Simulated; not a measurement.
# CsHgO3, r2SCAN: a self-consistent calculation at fixed positions

Program: an electronic-structure code (development build), plane waves with its own PAW datasets. The cell is a known structure type with other elements put in, then strained and with its atoms displaced. It was generated, and needn't be a real material.

## Input

Lengths are in Å, energies in eV and positions fractional. Keys for the starting density, mixing and convergence are left out.

```yaml
crystal:
  lattice:
    - [4.284902, -0.01516, -0.009747]
    - [-0.01516, 4.290046, 0.00017]
    - [-0.009747, 0.00017, 4.293408]
  atoms:
    - { symbol: Cs, position: [0.050014, 0.010169, 0.057374] }
    - { symbol: Hg, position: [0.523691, 0.479174, 0.482995] }
    - { symbol: O, position: [0.458037, 0.536613, 0.939536] }
    - { symbol: O, position: [0.931657, 0.484021, 0.544644] }
    - { symbol: O, position: [0.447963, 0.029137, 0.528546] }
kpoints:
  mp_grid: { grid: [4, 4, 4], shift: [0.5, 0.5, 0.5] }
magnetization:
  spin_polarized: false
scf:
  occupations: { method: fermi_dirac, width: 0.108 }
  lower_state_search: "off"
hamiltonian:
  pseudopotentials: { kind: paw }
  xc: r2scan
basis:
  ecutwfc: 500
```

## Result

- Free energy: -21210.0592 eV per cell, -4242.0118 eV per atom (its zero depends on the PAW datasets)
- Energy extrapolated to zero smearing: -21209.9711 eV per cell
- Valence electrons: 47
- k-points at the start of the run: 32
- Spin: not polarised

Electrons near each atom are the smooth valence density's integral over a sphere (radii in Å: Cs 1.40, Hg 1.40, O 0.95). The spheres may overlap, only waves up to 11 Å⁻¹ are summed, and the values aren't ionic charges.

| Atom | Electrons |
|---|---|
| Cs 1 | 6.77 |
| Hg 2 | 19.21 |
| O 3 | 5.52 |
| O 4 | 5.69 |
| O 5 | 5.55 |

Long-wave Fourier components of the smooth valence density, as its integral over the cell times exp(-iG·r), in electrons:

| h k l | d, Å | Re | Im |
|---|---|---|---|
| 0 0 1 | 4.293 | -15.7 | 0.91 |
| 0 1 0 | 4.290 | -15.2 | -2.61 |
| 1 0 0 | 4.285 | -15.5 | -0.14 |
| 1 -1 0 | 3.042 | 10.7 | -5.72 |
| 1 0 -1 | 3.040 | 11.1 | -3.27 |
| 0 1 1 | 3.035 | 10.6 | 1.81 |
| 0 1 -1 | 3.035 | 11.3 | 5.41 |
| 1 0 1 | 3.026 | 11.1 | -5.09 |
| 1 1 0 | 3.021 | 11.3 | -4.10 |
| 1 -1 -1 | 2.486 | 2.14 | 9.21 |
| 1 -1 1 | 2.478 | 1.17 | 5.07 |
| 1 1 -1 | 2.474 | 1.39 | 3.99 |
| 1 1 1 | 2.467 | 2.04 | 0.21 |
| 0 0 2 | 2.147 | 17.3 | 0.70 |

This state isn't known to be the ground state.
